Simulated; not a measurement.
# Cu4Al4O8, PBE: a self-consistent calculation at fixed positions

Program: an electronic-structure code (development build), plane waves with its own PAW datasets. The cell is strained, with displaced atoms. It was generated, and needn't be a real material.

## Input

Lengths are in Å, energies in eV and positions fractional. Keys for the starting density, mixing and convergence are left out.

```yaml
crystal:
  lattice:
    - [4.226729, 2.515215, 0.000373]
    - [-1.383419, 2.471064, -0.053319]
    - [0.10608, -0.182032, 11.618109]
  atoms:
    - { symbol: Cu, position: [0.166178, 0.518408, 0.248105] }
    - { symbol: Cu, position: [0.667333, 0.001585, 0.25034] }
    - { symbol: Cu, position: [0.332125, 0.995266, 0.749005] }
    - { symbol: Cu, position: [0.829322, 0.502868, 0.747358] }
    - { symbol: Al, position: [0.999608, 0.003123, 0.001774] }
    - { symbol: Al, position: [0.49804, 0.498184, 0.999166] }
    - { symbol: Al, position: [0.002675, 0.007614, 0.500352] }
    - { symbol: Al, position: [0.495791, 0.503297, 0.500695] }
    - { symbol: O, position: [0.16457, 0.501557, 0.08715] }
    - { symbol: O, position: [0.669882, 0.005932, 0.087015] }
    - { symbol: O, position: [0.334235, 0.004633, 0.584882] }
    - { symbol: O, position: [0.83642, 0.488832, 0.584384] }
    - { symbol: O, position: [0.165662, 0.496259, 0.419035] }
    - { symbol: O, position: [0.670444, 0.994429, 0.411702] }
    - { symbol: O, position: [0.332473, 0.007474, 0.914557] }
    - { symbol: O, position: [0.835777, 0.499237, 0.918815] }
kpoints:
  mp_grid: { grid: [4, 6, 2], shift: [0.5, 0.5, 0.5] }
magnetization:
  spin_polarized: false
scf:
  occupations: { method: fermi_dirac }
  lower_state_search: "off"
hamiltonian:
  pseudopotentials: { kind: paw }
  xc: pbe
basis:
  ecutwfc: 420
```

## Result

- Free energy: -33202.7248 eV per cell, -2075.1703 eV per atom (its zero depends on the PAW datasets)
- Energy extrapolated to zero smearing: -33202.7247 eV per cell
- Valence electrons: 136
- k-points at the start of the run: 24
- Spin: not polarised

Electrons near each atom are the smooth valence density's integral over a sphere (radii in Å: Cu 1.40, Al 1.40, O 0.95). The spheres may overlap, only waves up to 11 Å⁻¹ are summed, and the values aren't ionic charges.

| Atom | Electrons |
|---|---|
| Cu 1 | 18.70 |
| Cu 2 | 18.82 |
| Cu 3 | 18.72 |
| Cu 4 | 18.65 |
| Al 5 | 3.96 |
| Al 6 | 3.80 |
| Al 7 | 4.08 |
| Al 8 | 3.87 |
| O 9 | 5.86 |
| O 10 | 5.85 |
| O 11 | 5.87 |
| O 12 | 5.86 |
| O 13 | 5.87 |
| O 14 | 5.83 |
| O 15 | 5.84 |
| O 16 | 5.85 |

Long-wave Fourier components of the smooth valence density, as the integral over the cell of the density times exp(-iG·r), in electrons:

| h k l | d, Å | Re | Im |
|---|---|---|---|
| 0 0 1 | 11.612 | -0.28 | -0.26 |
| 0 0 2 | 5.806 | -40.9 | -1.45 |
| 1 0 0 | 4.917 | 0.32 | 0.22 |
| 1 0 1 | 4.529 | 0.40 | -0.56 |
| 1 0 -1 | 4.526 | -0.31 | 0.28 |
| 0 0 3 | 3.871 | 0.41 | 0.05 |
| 1 0 2 | 3.754 | 0.53 | -0.89 |
| 1 0 -2 | 3.751 | 0.87 | 0.23 |
| 1 0 3 | 3.043 | 0.00 | 1.98 |
| 1 0 -3 | 3.040 | -0.52 | 1.63 |
| 0 0 4 | 2.903 | 40.3 | 2.28 |
| 0 1 0 | 2.829 | 0.07 | 1.40 |
| 0 1 -1 | 2.773 | -1.11 | 0.19 |
| 0 1 1 | 2.726 | 1.09 | -0.09 |

This state isn't known to be the ground state.
